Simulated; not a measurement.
# Cr2O2Br2, PBE +U: a self-consistent calculation at fixed positions

Program: an electronic-structure code (development build), plane waves with its own PAW datasets. The cell is strained, with displaced atoms. It was generated, and needn't be a real material.

## Input

Lengths are in Å, energies in eV and positions fractional. Keys for the starting density, mixing and convergence are left out.

```yaml
crystal:
  lattice:
    - [3.964424, 0.028974, -0.14491]
    - [0.024242, 3.273408, 0.022477]
    - [-0.313603, 0.058139, 8.27276]
  atoms:
    - { symbol: Cr, position: [0.225752, 0.25809, 0.094474] }
    - { symbol: Cr, position: [0.737428, 0.755208, 0.894734] }
    - { symbol: O, position: [0.27034, 0.730635, 0.954242] }
    - { symbol: O, position: [0.764888, 0.21367, 0.035805] }
    - { symbol: Br, position: [0.251725, 0.736434, 0.330177] }
    - { symbol: Br, position: [0.771801, 0.226998, 0.688218] }
kpoints:
  mp_grid: { grid: [5, 6, 2], shift: [0.5, 0.0, 0.0] }
magnetization:
  spin_polarized: true
scf:
  occupations: { method: fermi_dirac }
hamiltonian:
  pseudopotentials: { kind: paw }
  xc: pbe
  hubbard:
    projectors: all-electron-ortho-atomic
    sites: [{ species: Cr, l: d, u_eff: 4.15 }]
basis:
  ecutwfc: 420
```

## Result

- Free energy: -13454.8169 eV per cell, -2242.4695 eV per atom (its zero depends on the PAW datasets)
- Energy extrapolated to zero smearing: -13454.8168 eV per cell
- Valence electrons: 54
- k-points at the start of the run: 32
- Spin: collinear
- Total spin moment of the cell: about 6.0 μB

Electrons near each atom are the smooth valence density's integral over a sphere (radii in Å: Cr 1.40, O 0.95, Br 1.40). The spheres may overlap, only waves up to 11 Å⁻¹ are summed, and the values aren't ionic charges. The spin moments are the program's own, from other spheres that don't overlap.

| Atom | Electrons | Spin moment, μB |
|---|---|---|
| Cr 1 | 13.69 | 2.43 |
| Cr 2 | 13.84 | 2.44 |
| O 3 | 5.75 | -0.07 |
| O 4 | 5.78 | -0.06 |
| Br 5 | 6.12 | -0.07 |
| Br 6 | 6.25 | -0.04 |

Long-wave Fourier components of the smooth valence density, as its integral over the cell times exp(-iG·r), in electrons:

| h k l | d, Å | Re | Im |
|---|---|---|---|
| 0 0 1 | 8.255 | 26.9 | 1.36 |
| 0 0 2 | 4.128 | 10.2 | 1.72 |
| 1 0 0 | 3.956 | 1.15 | 0.10 |
| 1 0 -1 | 3.676 | 16.8 | 1.34 |
| 1 0 1 | 3.468 | -15.4 | -0.98 |
| 0 1 0 | 3.273 | 0.53 | 0.12 |
| 0 1 1 | 3.058 | -7.60 | 0.03 |
| 0 1 -1 | 3.027 | 8.18 | -1.34 |
| 1 0 -2 | 2.969 | 8.79 | 1.41 |
| 1 0 2 | 2.755 | -8.81 | -3.84 |
| 0 0 3 | 2.752 | 5.32 | -0.79 |
| 0 1 2 | 2.583 | -22.7 | -1.28 |
| 0 1 -2 | 2.546 | 22.7 | -0.54 |
| 1 1 0 | 2.541 | -4.63 | -0.54 |

This state isn't known to be the ground state.
